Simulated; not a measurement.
# Ho2Si4Co2, PBE +U: a self-consistent calculation at fixed positions

Program: an electronic-structure code (development build), plane waves with its own PAW datasets. The cell matches entry 1541019 of the Crystallography Open Database, at 1.023 times its volume per atom.

## Input

Lengths are in Å, energies in eV and positions fractional. Keys for the starting density, mixing and convergence are left out.

```yaml
crystal:
  lattice:
    - [1.98106733, 8.08751087, 0.0]
    - [1.98106733, -8.08751087, 0.0]
    - [0.0, 0.0, -3.92384343]
  atoms:
    - { symbol: Ho, position: [0.108, 0.892, 0.75], spin: 4.0 }
    - { symbol: Ho, position: [0.892, 0.108, 0.25], spin: -4.0 }
    - { symbol: Si, position: [0.2534, 0.7466, 0.25] }
    - { symbol: Si, position: [0.7466, 0.2534, 0.75] }
    - { symbol: Si, position: [0.4581, 0.5419, 0.75] }
    - { symbol: Si, position: [0.5419, 0.4581, 0.25] }
    - { symbol: Co, position: [0.6801, 0.3199, 0.25], spin: 3.0 }
    - { symbol: Co, position: [0.3199, 0.6801, 0.75], spin: -3.0 }
kpoints:
  mp_grid: { grid: [5, 5, 5], shift: [0.5, 0.5, 0.5] }
magnetization:
  spin_polarized: true
scf:
  occupations: { method: gaussian, width: 0.0281 }
hamiltonian:
  pseudopotentials: { kind: paw }
  xc: pbe
  hubbard:
    projectors: all-electron-ortho-atomic
    sites: [{ species: Ho, l: f, u_eff: 3.41 }]
basis:
  ecutwfc: 420
```

## Result

- Free energy: -35438.9984 eV per cell, -4429.8748 eV per atom (its zero depends on the PAW datasets)
- Energy extrapolated to zero smearing: -35438.9967 eV per cell
- Valence electrons: 92
- k-points at the start of the run: 27
- Spin: collinear
- Total spin moment of the cell: about 0.0 μB

Electrons near each atom are the smooth valence density's integral over a sphere (radii in Å: Ho 1.40, Si 1.40, Co 1.39). The spheres may overlap, only waves up to 11 Å⁻¹ are summed, and the values aren't ionic charges. The spin moments are the program's own, from other spheres that don't overlap.

| Atom | Electrons | Spin moment, μB |
|---|---|---|
| Ho 1 | 18.88 | 3.98 |
| Ho 2 | 18.88 | -3.98 |
| Si 3 | 3.89 | 0.00 |
| Si 4 | 3.89 | 0.00 |
| Si 5 | 3.66 | 0.00 |
| Si 6 | 3.66 | 0.00 |
| Co 7 | 17.43 | 0.01 |
| Co 8 | 17.43 | -0.01 |

Long-wave Fourier components of the smooth valence density, as its integral over the cell times exp(-iG·r), in electrons:

| h k l | d, Å | Re | Im |
|---|---|---|---|
| 1 -1 0 | 8.088 | -13.4 | 0.00 |
| 2 -2 0 | 4.044 | -28.5 | 0.00 |
| 0 1 0 | 3.848 | 8.55 | 0.00 |
| 1 0 0 | 3.848 | 8.55 | 0.00 |
| 1 -1 1 | 3.530 | 6.49 | 0.00 |
| 1 -1 -1 | 3.530 | -6.49 | 0.00 |
| 1 -2 0 | 3.193 | 11.2 | 0.00 |
| 2 -1 0 | 3.193 | 11.2 | 0.00 |
| 2 -2 1 | 2.816 | 32.9 | 0.00 |
| 2 -2 -1 | 2.816 | -32.9 | 0.00 |
| 0 1 1 | 2.748 | -36.3 | 0.00 |
| 0 1 -1 | 2.748 | 36.3 | 0.00 |
| 1 0 1 | 2.748 | 36.3 | 0.00 |
| 1 0 -1 | 2.748 | -36.3 | 0.00 |

This state isn't known to be the ground state. An open f shell has many self-consistent states, and a run often ends in a higher one.
